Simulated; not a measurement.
# Li2Se2H2, r2SCAN: a self-consistent calculation at fixed positions

Program: an electronic-structure code (development build), plane waves with its own PAW datasets. The cell is a known structure type with other elements put in, at an estimated volume, with no exact symmetry. It was generated, and needn't be a real material.

## Input

Lengths are in Å, energies in eV and positions fractional. Keys for the starting density, mixing and convergence are left out.

```yaml
crystal:
  lattice:
    - [-6.49795269, -0.06815058, 0.02214944]
    - [-0.04101493, -3.06174014, 2.93714856]
    - [0.02117572, 2.96584795, 2.83945443]
  atoms:
    - { symbol: Li, position: [0.496177, 0.497495, 0.501957] }
    - { symbol: Li, position: [0.99672, 0.51091, 0.506447] }
    - { symbol: Se, position: [0.255895, 0.479074, 0.992043] }
    - { symbol: Se, position: [0.745511, 0.009917, 0.466557] }
    - { symbol: H, position: [0.751689, 0.97727, 0.139446] }
    - { symbol: H, position: [0.252079, 0.12822, 0.003436] }
kpoints:
  mp_grid: { grid: [3, 4, 5], shift: [0.0, 0.5, 0.0] }
magnetization:
  spin_polarized: false
scf:
  occupations: { method: cold, width: 0.0123 }
  lower_state_search: "off"
hamiltonian:
  pseudopotentials: { kind: paw }
  xc: r2scan
basis:
  ecutwfc: 500
```

## Result

- Free energy: -11402.6244 eV per cell, -1900.4374 eV per atom (its zero depends on the PAW datasets)
- Energy extrapolated to zero smearing: -11402.6244 eV per cell
- Valence electrons: 40
- k-points at the start of the run: 30
- Spin: not polarised

Electrons near each atom are the smooth valence density's integral over a sphere (radii in Å: Li 1.40, Se 1.40, H 0.66). The spheres may overlap, only waves up to 11 Å⁻¹ are summed, and the values aren't ionic charges.

| Atom | Electrons |
|---|---|
| Li 1 | 2.67 |
| Li 2 | 2.60 |
| Se 3 | 15.23 |
| Se 4 | 15.37 |
| H 5 | 0.81 |
| H 6 | 0.67 |

Long-wave Fourier components of the smooth valence density, as its integral over the cell times exp(-iG·r), in electrons:

| h k l | d, Å | Re | Im |
|---|---|---|---|
| 1 0 0 | 6.497 | -0.96 | 0.01 |
| 0 1 0 | 4.238 | -3.05 | -2.90 |
| 0 0 1 | 4.102 | -2.91 | -2.57 |
| 1 1 0 | 3.581 | -1.35 | 24.6 |
| 1 -1 0 | 3.519 | 1.59 | 23.9 |
| 1 0 -1 | 3.484 | -3.74 | -24.0 |
| 1 0 1 | 3.454 | 3.51 | -23.6 |
| 2 0 0 | 3.248 | -20.2 | 0.40 |
| 0 1 -1 | 3.012 | -17.2 | 2.16 |
| 0 1 1 | 2.887 | -16.7 | -4.59 |
| 1 1 -1 | 2.755 | -3.91 | 0.13 |
| 1 -1 1 | 2.711 | 5.16 | 0.40 |
| 1 1 1 | 2.644 | 0.27 | -0.14 |
| 1 -1 -1 | 2.632 | 0.98 | 0.03 |

This state isn't known to be the ground state.
